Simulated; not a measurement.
# Ag4O4, PBE: a self-consistent calculation at fixed positions

Program: an electronic-structure code (development build), plane waves with its own PAW datasets. The cell is a known structure type with other elements put in, then strained and with its atoms displaced. It was generated, and needn't be a real material.

## Input

Lengths are in Å, energies in eV and positions fractional. Keys for the starting density, mixing and convergence are left out.

```yaml
crystal:
  lattice:
    - [3.220422, -0.011944, 0.019158]
    - [-1.620555, 2.849401, -0.029714]
    - [0.067764, -0.082239, 11.493371]
  atoms:
    - { symbol: Ag, position: [0.057864, 0.120543, 0.029297] }
    - { symbol: Ag, position: [0.995595, 0.001867, 0.488863] }
    - { symbol: Ag, position: [0.371599, 0.677606, 0.23581] }
    - { symbol: Ag, position: [0.636544, 0.380099, 0.76868] }
    - { symbol: O, position: [0.35546, 0.651513, 0.08264] }
    - { symbol: O, position: [0.665436, 0.326105, 0.596144] }
    - { symbol: O, position: [0.320986, 0.639929, 0.433583] }
    - { symbol: O, position: [0.652434, 0.330731, 0.910836] }
kpoints:
  mp_grid: { grid: [6, 6, 2], shift: [0.0, 0.0, 0.5] }
magnetization:
  spin_polarized: false
scf:
  occupations: { method: fermi_dirac }
  lower_state_search: "off"
hamiltonian:
  pseudopotentials: { kind: paw }
  xc: pbe
basis:
  ecutwfc: 420
```

## Result

- Free energy: -32615.2073 eV per cell, -4076.9009 eV per atom (its zero depends on the PAW datasets)
- Energy extrapolated to zero smearing: -32615.1290 eV per cell
- Valence electrons: 100
- k-points at the start of the run: 36
- Spin: not polarised

Electrons near each atom are the smooth valence density's integral over a sphere (radii in Å: Ag 1.40, O 0.95). The spheres may overlap, only waves up to 11 Å⁻¹ are summed, and the values aren't ionic charges.

| Atom | Electrons |
|---|---|
| Ag 1 | 19.17 |
| Ag 2 | 18.55 |
| Ag 3 | 18.55 |
| Ag 4 | 18.97 |
| O 5 | 6.14 |
| O 6 | 5.56 |
| O 7 | 5.69 |
| O 8 | 5.86 |

Long-wave Fourier components of the smooth valence density, as its integral over the cell times exp(-iG·r), in electrons:

| h k l | d, Å | Re | Im |
|---|---|---|---|
| 0 0 1 | 11.492 | 3.38 | -3.51 |
| 0 0 2 | 5.746 | 10.3 | -3.62 |
| 0 0 3 | 3.831 | -11.5 | -10.0 |
| 0 0 4 | 2.873 | 34.6 | -4.97 |
| 0 1 0 | 2.843 | -2.44 | -6.51 |
| 1 -1 0 | 2.811 | 11.2 | 4.86 |
| 1 0 0 | 2.793 | -1.94 | -3.59 |
| 0 1 -1 | 2.769 | -28.7 | -2.23 |
| 0 1 1 | 2.751 | 19.4 | -13.4 |
| 1 -1 1 | 2.741 | 30.2 | 3.09 |
| 1 -1 -1 | 2.720 | -31.3 | 3.48 |
| 1 0 1 | 2.716 | -28.1 | -6.39 |
| 1 0 -1 | 2.712 | 21.3 | -0.78 |
| 0 1 -2 | 2.563 | 25.5 | -6.43 |

This state isn't known to be the ground state.
